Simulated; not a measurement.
# RbZn4Cr3, a composed functional: a self-consistent calculation at fixed positions

Program: an electronic-structure code (development build), plane waves with its own PAW datasets. The cell is a known structure type with other elements put in, at an estimated volume. It was generated, and needn't be a real material.

## Input

Lengths are in Å, energies in eV and positions fractional. Keys for the starting density, mixing and convergence are left out.

```yaml
crystal:
  lattice:
    - [3.900148, 0.0, 0.0]
    - [0.0, 3.900148, 0.0]
    - [0.0, 0.0, 9.674227]
  atoms:
    - { symbol: Rb, position: [0.0, 0.0, 0.5] }
    - { symbol: Zn, position: [0.0, 0.5, 0.15773] }
    - { symbol: Zn, position: [0.5, 0.0, 0.15773] }
    - { symbol: Zn, position: [0.0, 0.5, 0.84227] }
    - { symbol: Zn, position: [0.5, 0.0, 0.84227] }
    - { symbol: Cr, position: [0.5, 0.5, 0.28642] }
    - { symbol: Cr, position: [0.5, 0.5, 0.71358] }
    - { symbol: Cr, position: [0.0, 0.0, 0.0] }
kpoints:
  mp_grid: { grid: [3, 3, 1], shift: [0, 0, 0] }
magnetization:
  spin_polarized: false
scf:
  occupations: { method: fermi_dirac }
hamiltonian:
  pseudopotentials: { kind: paw }
  xc: { exchange: pbesol, correlation: pbesol, exx: { coeff: 0.183 } }
basis:
  ecutwfc: 420
```

## Result

The hybrid ran on the mesh above. Its free energy and density were then corrected to a 5×5×2 mesh, by adding the change that a PBEsol run showed between the two meshes.

- Free energy: -26433.1326 eV per cell, -3304.1416 eV per atom (its zero depends on the PAW datasets)
- Valence electrons: 99
- k-points at the start of the run: 3
- Spin: not polarised

Electrons near each atom are the smooth valence density's integral over a sphere (radii in Å: Rb 1.40, Zn 1.40, Cr 1.40). The spheres may overlap, only waves up to 11 Å⁻¹ are summed, and the values aren't ionic charges.

| Atom | Electrons |
|---|---|
| Rb 1 | 7.55 |
| Zn 2 | 11.74 |
| Zn 3 | 11.74 |
| Zn 4 | 11.74 |
| Zn 5 | 11.74 |
| Cr 6 | 13.38 |
| Cr 7 | 13.38 |
| Cr 8 | 13.43 |

Long-wave Fourier components of the smooth valence density, as its integral over the cell times exp(-iG·r), in electrons:

| h k l | d, Å | Re | Im |
|---|---|---|---|
| 0 0 1 | 9.674 | 24.4 | 0.00 |
| 0 0 2 | 4.837 | -19.5 | 0.00 |
| 0 1 0 | 3.900 | -5.52 | 0.00 |
| 1 0 0 | 3.900 | -5.52 | 0.00 |
| 0 1 1 | 3.617 | 9.98 | 0.00 |
| 0 1 -1 | 3.617 | 9.98 | 0.00 |
| 1 0 1 | 3.617 | 9.98 | 0.00 |
| 1 0 -1 | 3.617 | 9.98 | 0.00 |
| 0 0 3 | 3.225 | -17.3 | 0.00 |
| 0 1 2 | 3.036 | 30.5 | 0.00 |
| 0 1 -2 | 3.036 | 30.5 | 0.00 |
| 1 0 2 | 3.036 | 30.5 | 0.00 |
| 1 0 -2 | 3.036 | 30.5 | 0.00 |
| 1 1 0 | 2.758 | -1.85 | 0.00 |

This state isn't known to be the ground state.
